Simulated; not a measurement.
# Si4F8, PBE: a self-consistent calculation at fixed positions

Program: an electronic-structure code (development build), plane waves with its own PAW datasets. The cell is a known structure type with other elements put in, then strained and with its atoms displaced. It was generated, and needn't be a real material.

## Input

Lengths are in Å, energies in eV and positions fractional. Keys for the starting density, mixing and convergence are left out.

```yaml
crystal:
  lattice:
    - [0.020673, 5.394269, 0.047973]
    - [4.670811, -2.679231, -0.041798]
    - [0.033666, -0.078533, -8.847849]
  atoms:
    - { symbol: Si, position: [0.673744, 0.336795, 0.811942] }
    - { symbol: Si, position: [0.318014, 0.660886, 0.311444] }
    - { symbol: Si, position: [0.658288, 0.338362, 0.187629] }
    - { symbol: Si, position: [0.338676, 0.662385, 0.689169] }
    - { symbol: F, position: [0.323952, 0.654147, 0.499015] }
    - { symbol: F, position: [0.672869, 0.343399, 0.999953] }
    - { symbol: F, position: [0.531441, 0.004211, 0.751313] }
    - { symbol: F, position: [0.471043, 0.99408, 0.250796] }
    - { symbol: F, position: [0.511017, 0.491769, 0.744439] }
    - { symbol: F, position: [0.485657, 0.493606, 0.24513] }
    - { symbol: F, position: [0.987394, 0.493151, 0.263749] }
    - { symbol: F, position: [0.012789, 0.498886, 0.756611] }
kpoints:
  mp_grid: { grid: [4, 4, 2], shift: [0.0, 0.0, 0.5] }
magnetization:
  spin_polarized: false
scf:
  occupations: { method: methfessel_paxton, width: 0.0673 }
  lower_state_search: "off"
hamiltonian:
  pseudopotentials: { kind: paw }
  xc: pbe
basis:
  ecutwfc: 420
```

## Result

- Free energy: -8991.1042 eV per cell, -749.2587 eV per atom (its zero depends on the PAW datasets)
- Energy extrapolated to zero smearing: -8991.1018 eV per cell
- Valence electrons: 72
- k-points at the start of the run: 16
- Spin: not polarised

Electrons near each atom are the smooth valence density's integral over a sphere (radii in Å: Si 1.40, F 0.96). The spheres may overlap, only waves up to 11 Å⁻¹ are summed, and the values aren't ionic charges.

| Atom | Electrons |
|---|---|
| Si 1 | 7.07 |
| Si 2 | 7.00 |
| Si 3 | 6.64 |
| Si 4 | 6.51 |
| F 5 | 6.91 |
| F 6 | 6.91 |
| F 7 | 6.90 |
| F 8 | 6.90 |
| F 9 | 6.95 |
| F 10 | 6.93 |
| F 11 | 6.94 |
| F 12 | 6.92 |

Long-wave Fourier components of the smooth valence density, as its integral over the cell times exp(-iG·r), in electrons:

| h k l | d, Å | Re | Im |
|---|---|---|---|
| 0 0 1 | 8.847 | -0.26 | -0.01 |
| 1 0 0 | 4.689 | -22.1 | -0.17 |
| 0 1 0 | 4.681 | -23.8 | -0.83 |
| 1 -1 0 | 4.658 | -22.4 | -0.02 |
| 0 0 2 | 4.423 | -30.1 | 0.95 |
| 1 0 -1 | 4.163 | 2.01 | 13.1 |
| 1 -1 -1 | 4.154 | 2.01 | -12.9 |
| 0 1 1 | 4.151 | 0.60 | -12.3 |
| 0 1 -1 | 4.124 | 0.12 | -12.4 |
| 1 0 1 | 4.123 | -2.82 | 13.1 |
| 1 -1 1 | 4.089 | -1.48 | -12.9 |
| 1 -1 -2 | 3.239 | 7.37 | 2.36 |
| 1 0 -2 | 3.236 | 7.54 | -2.05 |
| 0 1 2 | 3.227 | 6.44 | 0.07 |

This state isn't known to be the ground state.
